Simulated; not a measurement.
# Cr4Er2, BLYP: a self-consistent calculation at fixed positions

Program: an electronic-structure code (development build), plane waves with its own PAW datasets. The cell is a known structure type with other elements put in, at an estimated volume. It was generated, and needn't be a real material.

## Input

Lengths are in Å, energies in eV and positions fractional. Keys for the starting density, mixing and convergence are left out.

```yaml
crystal:
  lattice:
    - [-2.1410663, 3.38217386, 3.67142918]
    - [4.2821326, 0.0, 0.0]
    - [2.1410663, 3.38217386, -3.67142918]
  atoms:
    - { symbol: Cr, position: [0.2073, 0.1663, 0.8747] }
    - { symbol: Cr, position: [0.6253, 0.1663, 0.2927] }
    - { symbol: Cr, position: [0.7927, 0.8337, 0.1253] }
    - { symbol: Cr, position: [0.3747, 0.8337, 0.7073] }
    - { symbol: Er, position: [0.7781, 0.5281, 0.7219] }
    - { symbol: Er, position: [0.2219, 0.4719, 0.2781] }
kpoints:
  mp_grid: { grid: [4, 5, 4], shift: [0.5, 0.5, 0.5] }
magnetization:
  spin_polarized: false
scf:
  occupations: { method: fermi_dirac }
  lower_state_search: "off"
hamiltonian:
  pseudopotentials: { kind: paw }
  xc: blyp
basis:
  ecutwfc: 420
```

## Result

- Free energy: -37752.5474 eV per cell, -6292.0912 eV per atom (its zero depends on the PAW datasets)
- Energy extrapolated to zero smearing: -37751.9439 eV per cell
- Valence electrons: 100
- k-points at the start of the run: 26
- Spin: not polarised

Electrons near each atom are the smooth valence density's integral over a sphere (radii in Å: Cr 1.40, Er 1.40). The spheres may overlap, only waves up to 11 Å⁻¹ are summed, and the values aren't ionic charges.

| Atom | Electrons |
|---|---|
| Cr 1 | 13.50 |
| Cr 2 | 13.50 |
| Cr 3 | 13.50 |
| Cr 4 | 13.50 |
| Er 5 | 20.20 |
| Er 6 | 20.20 |

Long-wave Fourier components of the smooth valence density, as its integral over the cell times exp(-iG·r), in electrons:

| h k l | d, Å | Re | Im |
|---|---|---|---|
| 0 0 1 | 4.975 | 4.04 | 0.00 |
| 1 0 0 | 4.975 | -4.04 | 0.00 |
| 0 1 0 | 3.699 | -10.9 | 0.00 |
| 1 -1 -1 | 3.699 | -10.9 | 0.00 |
| 1 0 -1 | 3.671 | 9.65 | 0.00 |
| 1 0 1 | 3.382 | 4.05 | 0.00 |
| 1 1 0 | 2.577 | -16.5 | 0.00 |
| 1 -1 -2 | 2.577 | 16.5 | 0.00 |
| 2 -1 -1 | 2.577 | -16.5 | 0.00 |
| 0 1 -1 | 2.577 | 16.5 | 0.00 |
| 1 1 1 | 2.496 | 39.3 | 0.00 |
| 2 -1 0 | 2.496 | 39.3 | 0.00 |
| 0 1 2 | 2.496 | 39.3 | 0.00 |
| 1 -1 1 | 2.496 | 39.3 | 0.00 |

This state isn't known to be the ground state.
